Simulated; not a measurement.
# CrWO6Si2, a composed functional: a self-consistent calculation at fixed positions

Program: an electronic-structure code (development build), plane waves with its own PAW datasets. The cell is a known structure type with other elements put in, at an estimated volume. It was generated, and needn't be a real material.

## Input

Lengths are in Å, energies in eV and positions fractional. Keys for the starting density, mixing and convergence are left out.

```yaml
crystal:
  lattice:
    - [0.0, 3.5742054, 3.5742054]
    - [3.5742054, 0.0, 3.5742054]
    - [3.5742054, 3.5742054, 0.0]
  atoms:
    - { symbol: Cr, position: [0.5, 0.5, 0.5] }
    - { symbol: W, position: [0.0, 0.0, 0.0] }
    - { symbol: O, position: [0.725, 0.275, 0.275] }
    - { symbol: O, position: [0.275, 0.725, 0.275] }
    - { symbol: O, position: [0.275, 0.725, 0.725] }
    - { symbol: O, position: [0.725, 0.275, 0.725] }
    - { symbol: O, position: [0.275, 0.275, 0.725] }
    - { symbol: O, position: [0.725, 0.725, 0.275] }
    - { symbol: Si, position: [0.25, 0.25, 0.25] }
    - { symbol: Si, position: [0.75, 0.75, 0.75] }
kpoints:
  mp_grid: { grid: [4, 4, 4], shift: [0.0, 0.0, 0.0] }
magnetization:
  spin_polarized: false
scf:
  occupations: { method: fermi_dirac, width: 0.0134 }
  lower_state_search: "off"
hamiltonian:
  pseudopotentials: { kind: paw }
  xc: { exchange: r2scan, correlation: pbe }
basis:
  ecutwfc: 500
```

## Result

- Free energy: -18454.9203 eV per cell, -1845.4920 eV per atom (its zero depends on the PAW datasets)
- Energy extrapolated to zero smearing: -18454.9172 eV per cell
- Valence electrons: 72
- k-points at the start of the run: 8
- Spin: not polarised

Electrons near each atom are the smooth valence density's integral over a sphere (radii in Å: Cr 1.40, W 1.40, O 0.95, Si 1.40). The spheres may overlap, only waves up to 11 Å⁻¹ are summed, and the values aren't ionic charges.

| Atom | Electrons |
|---|---|
| Cr 1 | 20.39 |
| W 2 | 13.33 |
| O 3 | 6.01 |
| O 4 | 6.01 |
| O 5 | 6.01 |
| O 6 | 6.01 |
| O 7 | 6.01 |
| O 8 | 6.01 |
| Si 9 | 2.77 |
| Si 10 | 2.77 |

Long-wave Fourier components of the smooth valence density, as its integral over the cell times exp(-iG·r), in electrons:

| h k l | d, Å | Re | Im |
|---|---|---|---|
| 0 0 1 | 4.127 | -6.28 | 0.00 |
| 0 1 0 | 4.127 | -6.28 | 0.00 |
| 1 0 0 | 4.127 | -6.28 | 0.00 |
| 1 1 1 | 4.127 | -6.28 | 0.00 |
| 0 1 1 | 3.574 | 26.2 | 0.00 |
| 1 0 1 | 3.574 | 26.2 | 0.00 |
| 1 1 0 | 3.574 | 26.2 | 0.00 |
| 0 1 -1 | 2.527 | 7.89 | 0.00 |
| 1 0 -1 | 2.527 | 7.89 | 0.00 |
| 1 1 2 | 2.527 | 7.89 | 0.00 |
| 1 2 1 | 2.527 | 7.89 | 0.00 |
| 1 -1 0 | 2.527 | 7.89 | 0.00 |
| 2 1 1 | 2.527 | 7.89 | 0.00 |
| 0 1 2 | 2.155 | -1.68 | 0.00 |

This state isn't known to be the ground state.
